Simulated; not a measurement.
# FeI4, a composed functional: a self-consistent calculation at fixed positions

Program: an electronic-structure code (development build), plane waves with its own PAW datasets. The cell is a known structure type with other elements put in, at an estimated volume. It was generated, and needn't be a real material.

## Input

Lengths are in Å, energies in eV and positions fractional. Keys for the starting density, mixing and convergence are left out.

```yaml
crystal:
  lattice:
    - [5.91750967, 0.0, 0.0]
    - [0.0, 5.91750967, 0.0]
    - [0.0, 0.0, 5.91750967]
  atoms:
    - { symbol: Fe, position: [0.0, 0.0, 0.0], spin: 4.0 }
    - { symbol: I, position: [0.25, 0.25, 0.25], spin: 0.0 }
    - { symbol: I, position: [0.75, 0.75, 0.25], spin: 0.0 }
    - { symbol: I, position: [0.25, 0.75, 0.75], spin: 0.0 }
    - { symbol: I, position: [0.75, 0.25, 0.75], spin: 0.0 }
kpoints:
  mp_grid: { grid: [3, 3, 3], shift: [0, 0, 0] }
magnetization:
  spin_polarized: true
scf:
  occupations: { method: fermi_dirac, width: 0.0176 }
hamiltonian:
  pseudopotentials: { kind: paw }
  xc: { preset: r2scan0, exx: 0.091 }
basis:
  ecutwfc: 500
```

## Result

- Free energy: -34598.1507 eV per cell, -6919.6301 eV per atom (its zero depends on the PAW datasets)
- Energy extrapolated to zero smearing: -34598.1506 eV per cell
- Valence electrons: 84
- k-points at the start of the run: 4
- Spin: collinear
- Total spin moment of the cell: about 4.0 μB

Electrons near each atom are the smooth valence density's integral over a sphere (radii in Å: Fe 1.40, I 1.40). The spheres may overlap, only waves up to 11 Å⁻¹ are summed, and the values aren't ionic charges. The spin moments are the program's own, from other spheres that don't overlap.

| Atom | Electrons | Spin moment, μB |
|---|---|---|
| Fe 1 | 15.15 | 3.76 |
| I 2 | 15.03 | 0.01 |
| I 3 | 15.03 | 0.01 |
| I 4 | 15.03 | 0.01 |
| I 5 | 15.03 | 0.01 |

Long-wave Fourier components of the smooth valence density, as its integral over the cell times exp(-iG·r), in electrons:

| h k l | d, Å | Re | Im |
|---|---|---|---|
| 0 0 1 | 5.918 | 14.3 | 0.00 |
| 0 1 0 | 5.918 | 14.3 | 0.00 |
| 1 0 0 | 5.918 | 14.3 | 0.00 |
| 0 1 1 | 4.184 | 12.9 | 0.00 |
| 0 1 -1 | 4.184 | 12.9 | 0.00 |
| 1 0 1 | 4.184 | 12.8 | 0.00 |
| 1 0 -1 | 4.184 | 12.8 | 0.00 |
| 1 1 0 | 4.184 | 12.9 | 0.00 |
| 1 -1 0 | 4.184 | 12.9 | 0.00 |
| 1 1 1 | 3.417 | 12.0 | 44.7 |
| 1 1 -1 | 3.417 | 12.0 | -44.7 |
| 1 -1 1 | 3.417 | 12.0 | -44.7 |
| 1 -1 -1 | 3.417 | 12.0 | 44.7 |
| 0 0 2 | 2.959 | -28.6 | 0.00 |

This state isn't known to be the ground state.
